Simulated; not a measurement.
# TeS, r2SCAN: a self-consistent calculation at fixed positions

Program: an electronic-structure code (development build), plane waves with its own PAW datasets. The cell is a known structure type with other elements put in, then strained and with its atoms displaced. It was generated, and needn't be a real material.

## Input

Lengths are in Å, energies in eV and positions fractional. Keys for the starting density, mixing and convergence are left out.

```yaml
crystal:
  lattice:
    - [0.010419, 3.032592, 3.014436]
    - [3.013881, -0.000172, 3.025027]
    - [3.004251, 3.033552, 0.009459]
  atoms:
    - { symbol: Te, position: [0.986165, 0.965837, 0.940423] }
    - { symbol: S, position: [0.433626, 0.568991, 0.492991] }
kpoints:
  mp_grid: { grid: [5, 5, 5], shift: [0.0, 0.0, 0.0] }
magnetization:
  spin_polarized: false
scf:
  occupations: { method: tetrahedron }
  lower_state_search: "off"
hamiltonian:
  pseudopotentials: { kind: paw }
  xc: r2scan
basis:
  ecutwfc: 500
```

## Result

- Free energy: -7899.5875 eV per cell, -3949.7938 eV per atom (its zero depends on the PAW datasets)
- Valence electrons: 22
- k-points at the start of the run: 63
- Spin: not polarised

Electrons near each atom are the smooth valence density's integral over a sphere (radii in Å: Te 1.40, S 1.32). The spheres may overlap, only waves up to 11 Å⁻¹ are summed, and the values aren't ionic charges.

| Atom | Electrons |
|---|---|
| Te 1 | 13.88 |
| S 2 | 5.09 |

Long-wave Fourier components of the smooth valence density, as its integral over the cell times exp(-iG·r), in electrons:

| h k l | d, Å | Re | Im |
|---|---|---|---|
| 0 1 0 | 3.492 | 7.32 | 3.59 |
| 1 1 1 | 3.492 | 4.96 | 6.47 |
| 0 0 1 | 3.477 | 6.55 | 3.70 |
| 1 0 0 | 3.475 | 7.51 | -0.41 |
| 1 0 1 | 3.033 | 10.7 | 5.29 |
| 1 1 0 | 3.015 | 11.4 | 2.72 |
| 0 1 1 | 3.004 | 10.3 | 4.20 |
| 0 1 -1 | 2.139 | 7.30 | -1.50 |
| 2 1 1 | 2.138 | 5.60 | 4.91 |
| 1 2 1 | 2.135 | 5.03 | 4.64 |
| 1 1 2 | 2.135 | 4.30 | 5.73 |
| 1 -1 0 | 2.134 | 7.16 | -0.03 |
| 1 0 -1 | 2.121 | 7.24 | -1.45 |
| 1 -1 1 | 1.828 | 4.87 | 0.91 |

This state isn't known to be the ground state.
